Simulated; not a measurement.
# Cd4Sb6Br2, BLYP: a self-consistent calculation at fixed positions

Program: an electronic-structure code (development build), plane waves with its own PAW datasets. The cell is a known structure type with other elements put in, at an estimated volume. It was generated, and needn't be a real material.

## Input

Lengths are in Å, energies in eV and positions fractional. Keys for the starting density, mixing and convergence are left out.

```yaml
crystal:
  lattice:
    - [4.34231, 4.930299, 0.0]
    - [4.34231, -4.930299, 0.0]
    - [1.64031, 0.0, -8.208958]
  atoms:
    - { symbol: Cd, position: [0.153, 0.847, 0.0] }
    - { symbol: Cd, position: [0.847, 0.153, 0.5] }
    - { symbol: Cd, position: [0.644, 0.36, 0.914] }
    - { symbol: Cd, position: [0.36, 0.644, 0.414] }
    - { symbol: Sb, position: [0.168, 0.074, 0.683] }
    - { symbol: Sb, position: [0.074, 0.168, 0.183] }
    - { symbol: Sb, position: [0.032, 0.452, 0.961] }
    - { symbol: Sb, position: [0.452, 0.032, 0.461] }
    - { symbol: Sb, position: [0.417, 0.323, 0.243] }
    - { symbol: Sb, position: [0.323, 0.417, 0.743] }
    - { symbol: Br, position: [0.623, 0.883, 0.96] }
    - { symbol: Br, position: [0.883, 0.623, 0.46] }
kpoints:
  mp_grid: { grid: [3, 3, 3], shift: [0.5, 0.5, 0.5] }
magnetization:
  spin_polarized: false
scf:
  occupations: { method: fermi_dirac, width: 0.0611 }
  lower_state_search: "off"
hamiltonian:
  pseudopotentials: { kind: paw }
  xc: blyp
basis:
  ecutwfc: 420
```

## Result

- Free energy: -77675.9808 eV per cell, -6472.9984 eV per atom (its zero depends on the PAW datasets)
- Energy extrapolated to zero smearing: -77675.9808 eV per cell
- Valence electrons: 184
- k-points at the start of the run: 10
- Spin: not polarised

Electrons near each atom are the smooth valence density's integral over a sphere (radii in Å: Cd 1.40, Sb 1.40, Br 1.40). The spheres may overlap, only waves up to 11 Å⁻¹ are summed, and the values aren't ionic charges.

| Atom | Electrons |
|---|---|
| Cd 1 | 18.75 |
| Cd 2 | 18.75 |
| Cd 3 | 18.78 |
| Cd 4 | 18.78 |
| Sb 5 | 13.45 |
| Sb 6 | 13.45 |
| Sb 7 | 13.49 |
| Sb 8 | 13.49 |
| Sb 9 | 13.47 |
| Sb 10 | 13.47 |
| Br 11 | 6.03 |
| Br 12 | 6.03 |

Long-wave Fourier components of the smooth valence density, as its integral over the cell times exp(-iG·r), in electrons:

| h k l | d, Å | Re | Im |
|---|---|---|---|
| 0 1 0 | 6.445 | -0.51 | -33.6 |
| 1 0 0 | 6.445 | -0.51 | -33.6 |
| 0 1 1 | 5.479 | -13.2 | -3.13 |
| 1 0 1 | 5.479 | 13.2 | 3.13 |
| 1 -1 0 | 4.930 | -0.58 | 0.00 |
| 0 1 -1 | 4.739 | -21.5 | 6.16 |
| 1 0 -1 | 4.739 | 21.5 | -6.16 |
| 1 1 0 | 4.258 | 32.6 | -2.70 |
| 1 -1 -1 | 4.227 | -10.2 | -33.4 |
| 1 -1 1 | 4.227 | 10.2 | -33.4 |
| 0 0 2 | 4.104 | 37.2 | 24.2 |
| 0 1 2 | 3.721 | 0.80 | -2.31 |
| 1 0 2 | 3.721 | 0.80 | -2.31 |
| 1 1 2 | 3.295 | 8.55 | 4.20 |

This state isn't known to be the ground state.
